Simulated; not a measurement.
# Na4Br8Cr2, a composed functional: a self-consistent calculation at fixed positions

Program: an electronic-structure code (development build), plane waves with its own PAW datasets. The cell is a slab in vacuum. It was generated, and needn't be a real material.

## Input

Lengths are in Å, energies in eV and positions fractional. Keys for the starting density, mixing and convergence are left out.

```yaml
crystal:
  lattice:
    - [4.187328, 0.0, 0.0]
    - [0.31875, 7.355319, 0.0]
    - [0.0, 0.0, 28.05094162]
  atoms:
    - { symbol: Na, position: [0.554554, 0.609393, 0.63396079] }
    - { symbol: Na, position: [0.477913, 0.881072, 0.40861498] }
    - { symbol: Na, position: [0.443781, 0.413414, 0.46688508] }
    - { symbol: Na, position: [0.485289, 0.107743, 0.69697987] }
    - { symbol: Br, position: [0.989763, 0.887075, 0.63995331] }
    - { symbol: Br, position: [0.050381, 0.625494, 0.41969384] }
    - { symbol: Br, position: [0.995225, 0.10333, 0.45970116] }
    - { symbol: Br, position: [0.997791, 0.398107, 0.68210482] }
    - { symbol: Cr, position: [0.044195, 0.993114, 0.54869154] }
    - { symbol: Cr, position: [0.962152, 0.466763, 0.32030167] }
    - { symbol: Br, position: [0.44572, 0.728854, 0.52385475] }
    - { symbol: Br, position: [0.510247, 0.751507, 0.30302013] }
    - { symbol: Br, position: [0.568512, 0.231327, 0.56273941] }
    - { symbol: Br, position: [0.438577, 0.258352, 0.33930947] }
kpoints:
  mp_grid: { grid: [4, 3, 1], shift: [0.5, 0.5, 0.0] }
magnetization:
  spin_polarized: false
scf:
  occupations: { method: fermi_dirac, width: 0.135 }
  lower_state_search: "off"
hamiltonian:
  pseudopotentials: { kind: paw }
  xc: { exchange: { b88: 0.84, pbe: 0.16 }, correlation: pbe }
efield:
  axis: 3
  dipole_correction: true
basis:
  ecutwfc: 420
```

## Result

- Free energy: -35072.3726 eV per cell, -2505.1695 eV per atom (its zero depends on the PAW datasets)
- Energy extrapolated to zero smearing: -35071.7854 eV per cell
- Valence electrons: 120
- k-points at the start of the run: 6
- Spin: not polarised

Electrons near each atom are the smooth valence density's integral over a sphere (radii in Å: Na 1.40, Br 1.40, Cr 1.40). The spheres may overlap, only waves up to 11 Å⁻¹ are summed, and the values aren't ionic charges.

| Atom | Electrons |
|---|---|
| Na 1 | 8.22 |
| Na 2 | 8.23 |
| Na 3 | 8.27 |
| Na 4 | 8.14 |
| Br 5 | 6.11 |
| Br 6 | 6.13 |
| Br 7 | 6.11 |
| Br 8 | 6.11 |
| Cr 9 | 12.83 |
| Cr 10 | 12.68 |
| Br 11 | 6.08 |
| Br 12 | 6.00 |
| Br 13 | 6.06 |
| Br 14 | 6.06 |

Long-wave Fourier components of the smooth valence density, as its integral over the cell times exp(-iG·r), in electrons:

| h k l | d, Å | Re | Im |
|---|---|---|---|
| 0 0 1 | 28.051 | -83.7 | -2.16 |
| 0 0 2 | 14.025 | 13.1 | 0.76 |
| 0 0 3 | 9.350 | 23.7 | 2.59 |
| 0 1 0 | 7.355 | -0.93 | 0.37 |
| 0 1 1 | 7.115 | -0.17 | 12.5 |
| 0 1 -1 | 7.115 | -8.59 | -16.8 |
| 0 0 4 | 7.013 | -7.50 | -3.37 |
| 0 1 2 | 6.514 | 13.3 | -10.3 |
| 0 1 -2 | 6.514 | 14.6 | 18.3 |
| 0 1 3 | 5.781 | -20.4 | 2.77 |
| 0 1 -3 | 5.781 | -11.4 | -3.22 |
| 0 0 5 | 5.610 | -20.0 | 0.38 |
| 0 1 4 | 5.075 | 6.28 | -7.26 |
| 0 1 -4 | 5.075 | 4.79 | -10.2 |

This state isn't known to be the ground state.
